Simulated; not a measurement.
# Bi4Pr2Au2, r2SCAN: a self-consistent calculation at fixed positions

Program: an electronic-structure code (development build), plane waves with its own PAW datasets. The cell matches entry 1561801 of the Crystallography Open Database, at 0.985 times its volume per atom.

## Input

Lengths are in Å, energies in eV and positions fractional. Keys for the starting density, mixing and convergence are left out.

```yaml
crystal:
  lattice:
    - [4.597525, 0.0, 0.0]
    - [0.0, 4.597525, 0.0]
    - [0.0, 0.0, 9.813148]
  atoms:
    - { symbol: Bi, position: [0.25, 0.25, 0.81824] }
    - { symbol: Bi, position: [0.75, 0.75, 0.18176] }
    - { symbol: Pr, position: [0.75, 0.75, 0.7625] }
    - { symbol: Pr, position: [0.25, 0.25, 0.2375] }
    - { symbol: Bi, position: [0.75, 0.25, 0.5] }
    - { symbol: Bi, position: [0.25, 0.75, 0.5] }
    - { symbol: Au, position: [0.75, 0.25, 0.0] }
    - { symbol: Au, position: [0.25, 0.75, 0.0] }
kpoints:
  mp_grid: { grid: [4, 4, 2], shift: [0.5, 0.5, 0.5] }
magnetization:
  spin_polarized: false
scf:
  occupations: { method: fermi_dirac, width: 0.0174 }
  lower_state_search: standard
hamiltonian:
  pseudopotentials: { kind: paw }
  xc: r2scan
basis:
  ecutwfc: 500
```

## Result

- Free energy: -89870.9827 eV per cell, -11233.8728 eV per atom (its zero depends on the PAW datasets)
- Energy extrapolated to zero smearing: -89870.9752 eV per cell
- Valence electrons: 124
- k-points at the start of the run: 3
- Spin: not polarised

Electrons near each atom are the smooth valence density's integral over a sphere (radii in Å: Bi 1.40, Pr 1.40, Au 1.40). The spheres may overlap, only waves up to 11 Å⁻¹ are summed, and the values aren't ionic charges.

| Atom | Electrons |
|---|---|
| Bi 1 | 12.98 |
| Bi 2 | 12.98 |
| Pr 3 | 10.40 |
| Pr 4 | 10.40 |
| Bi 5 | 12.90 |
| Bi 6 | 12.90 |
| Au 7 | 17.94 |
| Au 8 | 17.94 |

Long-wave Fourier components of the smooth valence density, as its integral over the cell times exp(-iG·r), in electrons:

| h k l | d, Å | Re | Im |
|---|---|---|---|
| 0 0 1 | 9.813 | 21.7 | 0.00 |
| 0 0 2 | 4.907 | 21.4 | 0.00 |
| 0 1 1 | 4.163 | 3.06 | 0.00 |
| 0 1 -1 | 4.163 | -3.06 | 0.00 |
| 1 0 1 | 4.163 | 3.06 | 0.00 |
| 1 0 -1 | 4.163 | -3.06 | 0.00 |
| 0 1 2 | 3.355 | 11.3 | 0.00 |
| 0 1 -2 | 3.355 | -11.3 | 0.00 |
| 1 0 2 | 3.355 | 11.3 | 0.00 |
| 1 0 -2 | 3.355 | -11.3 | 0.00 |
| 0 0 3 | 3.271 | -11.6 | 0.00 |
| 1 1 0 | 3.251 | 12.9 | 0.00 |
| 1 -1 0 | 3.251 | -12.9 | 0.00 |
| 1 1 1 | 3.086 | 0.11 | 0.00 |

This state isn't known to be the ground state.
